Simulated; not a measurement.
# Ti2Ge2Lu2, a composed functional: a self-consistent calculation at fixed positions

Program: an electronic-structure code (development build), plane waves with its own PAW datasets. The cell is a known structure type with other elements put in, then strained and with its atoms displaced. It was generated, and needn't be a real material.

## Input

Lengths are in Å, energies in eV and positions fractional. Keys for the starting density, mixing and convergence are left out.

```yaml
crystal:
  lattice:
    - [4.007028, -0.065583, 0.005098]
    - [-0.065583, 3.797505, -0.10379]
    - [0.009611, -0.195693, 7.087033]
  atoms:
    - { symbol: Ti, position: [0.759405, 0.241993, 0.023172] }
    - { symbol: Ti, position: [0.248792, 0.769358, 0.998731] }
    - { symbol: Ge, position: [0.244998, 0.255703, 0.256577] }
    - { symbol: Ge, position: [0.729657, 0.792086, 0.745431] }
    - { symbol: Lu, position: [0.243375, 0.241792, 0.640568] }
    - { symbol: Lu, position: [0.757525, 0.763301, 0.344633] }
kpoints:
  mp_grid: { grid: [5, 5, 3], shift: [0.5, 0.0, 0.5] }
magnetization:
  spin_polarized: false
scf:
  occupations: { method: fermi_dirac }
  lower_state_search: "off"
hamiltonian:
  pseudopotentials: { kind: paw }
  xc: { exchange: r2scan, correlation: pbe }
basis:
  ecutwfc: 500
```

## Result

- Free energy: -43099.7798 eV per cell, -7183.2966 eV per atom (its zero depends on the PAW datasets)
- Energy extrapolated to zero smearing: -43099.7058 eV per cell
- Valence electrons: 102
- k-points at the start of the run: 38
- Spin: not polarised

Electrons near each atom are the smooth valence density's integral over a sphere (radii in Å: Ti 1.40, Ge 1.40, Lu 1.40). The spheres may overlap, only waves up to 11 Å⁻¹ are summed, and the values aren't ionic charges.

| Atom | Electrons |
|---|---|
| Ti 1 | 11.12 |
| Ti 2 | 11.07 |
| Ge 3 | 13.56 |
| Ge 4 | 13.42 |
| Lu 5 | 23.00 |
| Lu 6 | 23.04 |

Long-wave Fourier components of the smooth valence density, as its integral over the cell times exp(-iG·r), in electrons:

| h k l | d, Å | Re | Im |
|---|---|---|---|
| 0 0 1 | 7.079 | -6.86 | -2.76 |
| 1 0 0 | 4.005 | 1.28 | -0.08 |
| 0 1 0 | 3.792 | 6.62 | -0.45 |
| 0 0 2 | 3.539 | -15.8 | -3.00 |
| 1 0 1 | 3.488 | 9.63 | -0.47 |
| 1 0 -1 | 3.484 | -10.5 | 3.33 |
| 0 1 -1 | 3.421 | -7.86 | -0.97 |
| 0 1 1 | 3.269 | 7.46 | 4.02 |
| 1 -1 0 | 2.801 | 37.5 | 4.54 |
| 1 1 0 | 2.709 | -37.1 | 1.08 |
| 0 1 -2 | 2.661 | 29.3 | -2.47 |
| 1 0 2 | 2.654 | -26.0 | -3.04 |
| 1 0 -2 | 2.651 | 27.8 | -3.06 |
| 1 -1 1 | 2.642 | -34.5 | -1.16 |

This state isn't known to be the ground state.
